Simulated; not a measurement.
# Ba2S6Ta2, LDA: a self-consistent calculation at fixed positions

Program: an electronic-structure code (development build), plane waves with its own PAW datasets. The cell is strained, with displaced atoms. It was generated, and needn't be a real material.

## Input

Lengths are in Å, energies in eV and positions fractional. Keys for the starting density, mixing and convergence are left out.

```yaml
crystal:
  lattice:
    - [6.644724, 0.02972, 0.201142]
    - [-3.296623, 5.888098, -0.124816]
    - [0.168764, -0.023489, 5.721264]
  atoms:
    - { symbol: Ba, position: [0.322693, 0.64955, 0.780673] }
    - { symbol: Ba, position: [0.667693, 0.341758, 0.260647] }
    - { symbol: S, position: [0.145282, 0.338239, 0.254413] }
    - { symbol: S, position: [0.829139, 0.174199, 0.756819] }
    - { symbol: S, position: [0.652488, 0.808903, 0.279373] }
    - { symbol: S, position: [0.81863, 0.668192, 0.740911] }
    - { symbol: S, position: [0.124387, 0.815476, 0.247153] }
    - { symbol: S, position: [0.34523, 0.167996, 0.750987] }
    - { symbol: Ta, position: [0.99695, 0.00512, 0.021783] }
    - { symbol: Ta, position: [0.996669, 0.017559, 0.490826] }
kpoints:
  mp_grid: { grid: [3, 3, 3], shift: [0.5, 0.5, 0.5] }
magnetization:
  spin_polarized: false
scf:
  occupations: { method: cold, width: 0.1244 }
  lower_state_search: "off"
hamiltonian:
  pseudopotentials: { kind: paw }
  xc: lda
basis:
  ecutwfc: 420
```

## Result

- Free energy: -36156.6164 eV per cell, -3615.6616 eV per atom (its zero depends on the PAW datasets)
- Energy extrapolated to zero smearing: -36156.6150 eV per cell
- Valence electrons: 82
- k-points at the start of the run: 14
- Spin: not polarised

Electrons near each atom are the smooth valence density's integral over a sphere (radii in Å: Ba 1.40, S 1.32, Ta 1.40). The spheres may overlap, only waves up to 11 Å⁻¹ are summed, and the values aren't ionic charges.

| Atom | Electrons |
|---|---|
| Ba 1 | 7.31 |
| Ba 2 | 7.32 |
| S 3 | 5.56 |
| S 4 | 5.48 |
| S 5 | 5.48 |
| S 6 | 5.40 |
| S 7 | 5.61 |
| S 8 | 5.38 |
| Ta 9 | 11.55 |
| Ta 10 | 11.66 |

Long-wave Fourier components of the smooth valence density, as its integral over the cell times exp(-iG·r), in electrons:

| h k l | d, Å | Re | Im |
|---|---|---|---|
| 0 1 0 | 5.903 | 16.4 | -1.15 |
| 1 0 0 | 5.807 | 19.7 | 1.68 |
| 1 -1 0 | 5.762 | 19.3 | 1.63 |
| 0 0 1 | 5.713 | -0.18 | -1.99 |
| 1 -1 1 | 4.176 | -3.57 | -1.93 |
| 1 0 1 | 4.174 | 2.95 | -5.04 |
| 0 1 -1 | 4.123 | 0.98 | 2.00 |
| 0 1 1 | 4.088 | -1.80 | -0.13 |
| 1 0 -1 | 3.978 | -2.66 | 1.16 |
| 1 -1 -1 | 3.948 | 1.36 | 1.95 |
| 1 1 0 | 3.398 | 16.7 | -0.32 |
| 1 -2 0 | 3.371 | 16.4 | -0.15 |
| 2 -1 0 | 3.318 | 16.5 | 2.19 |
| 1 -2 1 | 2.953 | 0.67 | -2.32 |

This state isn't known to be the ground state.
